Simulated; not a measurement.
# Au2I6Cs2, a composed functional: a self-consistent calculation at fixed positions

Program: an electronic-structure code (development build), plane waves with its own PAW datasets. The cell is strained, with displaced atoms. It was generated, and needn't be a real material.

## Input

Lengths are in Å, energies in eV and positions fractional. Keys for the starting density, mixing and convergence are left out.

```yaml
crystal:
  lattice:
    - [0.035026, 8.335986, -0.140489]
    - [8.259636, 0.035026, 0.120936]
    - [4.059067, 4.288041, -6.037735]
  atoms:
    - { symbol: Au, position: [0.009686, 0.008833, 4.5e-05] }
    - { symbol: Au, position: [0.496804, 0.485549, 0.010605] }
    - { symbol: I, position: [0.223757, 0.21857, 0.015231] }
    - { symbol: I, position: [0.222931, 0.777716, 0.991539] }
    - { symbol: I, position: [0.786531, 0.776453, 0.992685] }
    - { symbol: I, position: [0.77131, 0.225837, 0.9932] }
    - { symbol: I, position: [0.717488, 0.704473, 0.579854] }
    - { symbol: I, position: [0.290661, 0.290881, 0.419174] }
    - { symbol: Cs, position: [0.761299, 0.237948, 0.499756] }
    - { symbol: Cs, position: [0.260114, 0.748232, 0.491756] }
kpoints:
  mp_grid: { grid: [2, 2, 2], shift: [0, 0, 0] }
magnetization:
  spin_polarized: false
scf:
  occupations: { method: fermi_dirac }
hamiltonian:
  pseudopotentials: { kind: paw }
  xc:
    exchange: pbe
    correlation: pbe
    exx: [{ coeff: 0.365, omega: 0.768 }, { coeff: 0.07 }]
basis:
  ecutwfc: 420
```

## Result

The hybrid ran on the mesh above. Its free energy and density were then corrected to a 3×3×3 mesh, by adding the change that a PBE run showed between the two meshes.

- Free energy: -82780.6810 eV per cell, -8278.0681 eV per atom (its zero depends on the PAW datasets)
- Valence electrons: 158
- k-points at the start of the run: 8
- Spin: not polarised

Electrons near each atom are the smooth valence density's integral over a sphere (radii in Å: Au 1.40, I 1.40, Cs 1.40). The spheres may overlap, only waves up to 11 Å⁻¹ are summed, and the values aren't ionic charges.

| Atom | Electrons |
|---|---|
| Au 1 | 17.92 |
| Au 2 | 17.93 |
| I 3 | 15.12 |
| I 4 | 15.11 |
| I 5 | 15.07 |
| I 6 | 15.10 |
| I 7 | 15.14 |
| I 8 | 15.20 |
| Cs 9 | 6.67 |
| Cs 10 | 6.67 |

Long-wave Fourier components of the smooth valence density, as the integral over the cell of the density times exp(-iG·r), in electrons:

| h k l | d, Å | Re | Im |
|---|---|---|---|
| 1 0 1 | 6.965 | -0.16 | 0.06 |
| 0 1 0 | 6.906 | 2.72 | -2.55 |
| 1 0 0 | 6.746 | 3.58 | -1.29 |
| 0 1 1 | 6.719 | 0.93 | -1.34 |
| 0 0 1 | 6.023 | 53.1 | -0.86 |
| 1 1 1 | 5.892 | 50.6 | 1.30 |
| 1 -1 0 | 5.838 | 50.7 | -3.21 |
| 1 -1 1 | 4.289 | 18.4 | -5.88 |
| 1 1 2 | 4.218 | 17.1 | 2.61 |
| 1 1 0 | 4.206 | 18.1 | 0.49 |
| 2 0 1 | 4.166 | 15.8 | -4.29 |
| 0 2 1 | 4.128 | 15.3 | 1.20 |
| 1 -1 -1 | 4.101 | 16.7 | -0.58 |
| 1 0 2 | 3.667 | 22.2 | 0.71 |

This state isn't known to be the ground state.
